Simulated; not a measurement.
# P6N10, a composed functional: a self-consistent calculation at fixed positions

Program: an electronic-structure code (development build), plane waves with its own PAW datasets. The cell matches entry 6000643 of the Crystallography Open Database, at 1.038 times its volume per atom.

## Input

Lengths are in Å, energies in eV and positions fractional. Keys for the starting density, mixing and convergence are left out.

```yaml
crystal:
  lattice:
    - [4.11139437, 2.95381102, 0.0]
    - [4.11139437, -2.95381102, 0.0]
    - [4.03813537, 0.0, -8.34994651]
  atoms:
    - { symbol: P, position: [0.5182, 0.4818, 0.0] }
    - { symbol: P, position: [0.4818, 0.5182, 0.5] }
    - { symbol: P, position: [0.336, 0.936, 0.691] }
    - { symbol: P, position: [0.936, 0.336, 0.191] }
    - { symbol: P, position: [0.6574, 0.0726, 0.804] }
    - { symbol: P, position: [0.0726, 0.6574, 0.304] }
    - { symbol: "N", position: [0.006, 0.012, 0.731] }
    - { symbol: "N", position: [0.012, 0.006, 0.231] }
    - { symbol: "N", position: [0.47, 0.788, 0.55] }
    - { symbol: "N", position: [0.788, 0.47, 0.05] }
    - { symbol: "N", position: [0.489, 0.251, 0.934] }
    - { symbol: "N", position: [0.251, 0.489, 0.434] }
    - { symbol: "N", position: [0.493, 0.791, 0.853] }
    - { symbol: "N", position: [0.791, 0.493, 0.353] }
    - { symbol: "N", position: [0.491, 0.221, 0.652] }
    - { symbol: "N", position: [0.221, 0.491, 0.152] }
kpoints:
  mp_grid: { grid: [4, 4, 2], shift: [0.0, 0.0, 0.0] }
magnetization:
  spin_polarized: false
scf:
  occupations: { method: fermi_dirac }
  lower_state_search: "off"
hamiltonian:
  pseudopotentials: { kind: paw }
  xc: { exchange: rpbe, correlation: pbe }
basis:
  ecutwfc: 420
```

## Result

- Free energy: -8412.0553 eV per cell, -525.7535 eV per atom (its zero depends on the PAW datasets)
- Energy extrapolated to zero smearing: -8412.0553 eV per cell
- Valence electrons: 80
- k-points at the start of the run: 14
- Spin: not polarised

Electrons near each atom are the smooth valence density's integral over a sphere (radii in Å: P 1.39, N 1.02). The spheres may overlap, only waves up to 11 Å⁻¹ are summed, and the values aren't ionic charges.

| Atom | Electrons |
|---|---|
| P 1 | 7.93 |
| P 2 | 7.93 |
| P 3 | 7.65 |
| P 4 | 7.65 |
| P 5 | 7.35 |
| P 6 | 7.35 |
| N 7 | 5.42 |
| N 8 | 5.42 |
| N 9 | 5.44 |
| N 10 | 5.44 |
| N 11 | 5.43 |
| N 12 | 5.43 |
| N 13 | 5.39 |
| N 14 | 5.39 |
| N 15 | 5.45 |
| N 16 | 5.45 |

Long-wave Fourier components of the smooth valence density, as its integral over the cell times exp(-iG·r), in electrons:

| h k l | d, Å | Re | Im |
|---|---|---|---|
| 0 1 0 | 4.617 | -9.15 | -2.51 |
| 1 0 0 | 4.617 | -9.15 | -2.51 |
| 0 1 1 | 4.605 | -0.78 | 12.8 |
| 1 0 1 | 4.605 | 0.78 | -12.8 |
| 0 0 2 | 4.175 | -3.31 | -0.83 |
| 1 1 0 | 3.701 | 6.79 | -0.97 |
| 1 1 2 | 3.676 | -3.87 | -2.68 |
| 0 1 -1 | 3.643 | -0.89 | -22.4 |
| 1 0 -1 | 3.643 | 0.89 | 22.4 |
| 0 1 2 | 3.625 | -20.0 | -2.48 |
| 1 0 2 | 3.625 | -20.0 | -2.48 |
| 1 -1 0 | 2.954 | -0.26 | 0.00 |
| 1 -1 1 | 2.785 | 1.09 | -4.14 |
| 1 -1 -1 | 2.785 | -1.09 | -4.14 |

This state isn't known to be the ground state.
